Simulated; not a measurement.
# Sn4Mg8, a composed functional: a self-consistent calculation at fixed positions

Program: an electronic-structure code (development build), plane waves with its own PAW datasets. The cell is strained, with displaced atoms. It was generated, and needn't be a real material.

## Input

Lengths are in Å, energies in eV and positions fractional. Keys for the starting density, mixing and convergence are left out.

```yaml
crystal:
  lattice:
    - [-6.971241, 3.237658, 3.500669]
    - [3.30679, -3.248738, 6.654757]
    - [3.514511, 3.349113, -0.053673]
  atoms:
    - { symbol: Sn, position: [0.985774, 0.987708, 0.018897] }
    - { symbol: Sn, position: [0.004167, 0.494428, 0.51777] }
    - { symbol: Sn, position: [0.50917, 0.754593, 0.331451] }
    - { symbol: Sn, position: [0.505822, 0.229342, 0.802386] }
    - { symbol: Mg, position: [0.12404, 0.137875, 0.539715] }
    - { symbol: Mg, position: [0.128648, 0.696104, 0.11034] }
    - { symbol: Mg, position: [0.623418, 0.937906, 0.844103] }
    - { symbol: Mg, position: [0.662383, 0.438202, 0.257798] }
    - { symbol: Mg, position: [0.414216, 0.551855, 0.678244] }
    - { symbol: Mg, position: [0.403255, 0.027555, 0.219294] }
    - { symbol: Mg, position: [0.832197, 0.318544, 0.792812] }
    - { symbol: Mg, position: [0.890434, 0.831913, 0.499993] }
kpoints:
  mp_grid: { grid: [3, 3, 4], shift: [0.0, 0.5, 0.0] }
magnetization:
  spin_polarized: false
scf:
  occupations: { method: cold, width: 0.0875 }
  lower_state_search: "off"
hamiltonian:
  pseudopotentials: { kind: paw }
  xc: { exchange: b88, correlation: pbe }
basis:
  ecutwfc: 420
```

## Result

- Free energy: -39584.9794 eV per cell, -3298.7483 eV per atom (its zero depends on the PAW datasets)
- Energy extrapolated to zero smearing: -39584.9789 eV per cell
- Valence electrons: 136
- k-points at the start of the run: 19
- Spin: not polarised

Electrons near each atom are the smooth valence density's integral over a sphere (radii in Å: Sn 1.40, Mg 1.40). The spheres may overlap, only waves up to 11 Å⁻¹ are summed, and the values aren't ionic charges.

| Atom | Electrons |
|---|---|
| Sn 1 | 12.52 |
| Sn 2 | 12.44 |
| Sn 3 | 12.56 |
| Sn 4 | 12.53 |
| Mg 5 | 8.87 |
| Mg 6 | 8.86 |
| Mg 7 | 8.99 |
| Mg 8 | 8.99 |
| Mg 9 | 8.89 |
| Mg 10 | 8.98 |
| Mg 11 | 8.97 |
| Mg 12 | 8.93 |

Long-wave Fourier components of the smooth valence density, as its integral over the cell times exp(-iG·r), in electrons:

| h k l | d, Å | Re | Im |
|---|---|---|---|
| 0 1 0 | 8.011 | 5.97 | 3.37 |
| 1 0 0 | 7.853 | -2.27 | 7.11 |
| 1 -1 0 | 6.104 | -4.10 | -4.37 |
| 1 1 0 | 5.216 | 4.06 | -1.24 |
| 1 0 -1 | 4.702 | 1.53 | 2.05 |
| 0 0 1 | 4.566 | -7.34 | 3.35 |
| 1 -1 -1 | 4.143 | 1.08 | -9.31 |
| 0 1 -1 | 4.044 | -4.71 | -1.33 |
| 0 2 0 | 4.005 | 8.48 | 4.00 |
| 1 1 -1 | 3.973 | 34.3 | 13.1 |
| 2 0 0 | 3.926 | 40.2 | -2.43 |
| 0 1 1 | 3.894 | 39.8 | -6.36 |
| 1 -2 0 | 3.817 | 40.8 | -3.54 |
| 2 -1 0 | 3.765 | 6.14 | -6.57 |

This state isn't known to be the ground state.
